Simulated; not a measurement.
# In12, r2SCAN: a self-consistent calculation at fixed positions

Program: an electronic-structure code (development build), plane waves with its own PAW datasets. The cell is a known structure type with other elements put in, then strained and with its atoms displaced. It was generated, and needn't be a real material.

## Input

Lengths are in Å, energies in eV and positions fractional. Keys for the starting density, mixing and convergence are left out.

```yaml
crystal:
  lattice:
    - [6.447392, 0.131481, -0.008815]
    - [0.131481, 6.752275, -0.06139]
    - [-0.010364, -0.072172, 7.903417]
  atoms:
    - { symbol: In, position: [0.192074, 0.374626, 0.258259] }
    - { symbol: In, position: [0.122099, 0.665466, 0.027996] }
    - { symbol: In, position: [0.803767, 0.644607, 0.753944] }
    - { symbol: In, position: [0.849922, 0.325888, 0.503576] }
    - { symbol: In, position: [0.685506, 0.128632, 0.990889] }
    - { symbol: In, position: [0.616863, 0.835958, 0.277858] }
    - { symbol: In, position: [0.299572, 0.849808, 0.499423] }
    - { symbol: In, position: [0.389252, 0.18578, 0.753673] }
    - { symbol: In, position: [0.096974, 0.081391, 0.971148] }
    - { symbol: In, position: [0.393095, 0.616237, 0.762331] }
    - { symbol: In, position: [0.938009, 0.928839, 0.503231] }
    - { symbol: In, position: [0.590727, 0.412094, 0.256328] }
kpoints:
  mp_grid: { grid: [3, 3, 3], shift: [0.0, 0.5, 0.0] }
magnetization:
  spin_polarized: false
scf:
  occupations: { method: fermi_dirac }
  lower_state_search: "off"
hamiltonian:
  pseudopotentials: { kind: paw }
  xc: r2scan
basis:
  ecutwfc: 500
```

## Result

- Free energy: -67337.1994 eV per cell, -5611.4333 eV per atom (its zero depends on the PAW datasets)
- Energy extrapolated to zero smearing: -67337.0857 eV per cell
- Valence electrons: 156
- k-points at the start of the run: 14
- Spin: not polarised

Electrons near each atom are the smooth valence density's integral over a sphere (radii in Å: In 1.40). The spheres may overlap, only waves up to 11 Å⁻¹ are summed, and the values aren't ionic charges.

| Atom | Electrons |
|---|---|
| In 1 | 11.52 |
| In 2 | 11.50 |
| In 3 | 11.47 |
| In 4 | 11.53 |
| In 5 | 11.52 |
| In 6 | 11.48 |
| In 7 | 11.72 |
| In 8 | 11.51 |
| In 9 | 11.53 |
| In 10 | 11.57 |
| In 11 | 11.68 |
| In 12 | 11.60 |

Long-wave Fourier components of the smooth valence density, as its integral over the cell times exp(-iG·r), in electrons:

| h k l | d, Å | Re | Im |
|---|---|---|---|
| 0 0 1 | 7.902 | -2.07 | 1.36 |
| 0 1 0 | 6.747 | 0.87 | 1.87 |
| 1 0 0 | 6.444 | -1.08 | -1.75 |
| 0 1 -1 | 5.178 | 5.92 | -11.9 |
| 0 1 1 | 5.086 | -7.26 | -3.94 |
| 1 0 -1 | 4.999 | -5.13 | -7.52 |
| 1 0 1 | 4.989 | 4.92 | -6.85 |
| 1 1 0 | 4.755 | 10.8 | 2.11 |
| 1 -1 0 | 4.570 | 1.86 | -0.57 |
| 1 1 -1 | 4.101 | -7.17 | 17.8 |
| 1 1 1 | 4.049 | -1.38 | 19.4 |
| 1 -1 1 | 3.975 | 16.1 | 2.92 |
| 0 0 2 | 3.951 | -0.44 | 7.59 |
| 1 -1 -1 | 3.938 | -16.0 | -1.83 |

This state isn't known to be the ground state.
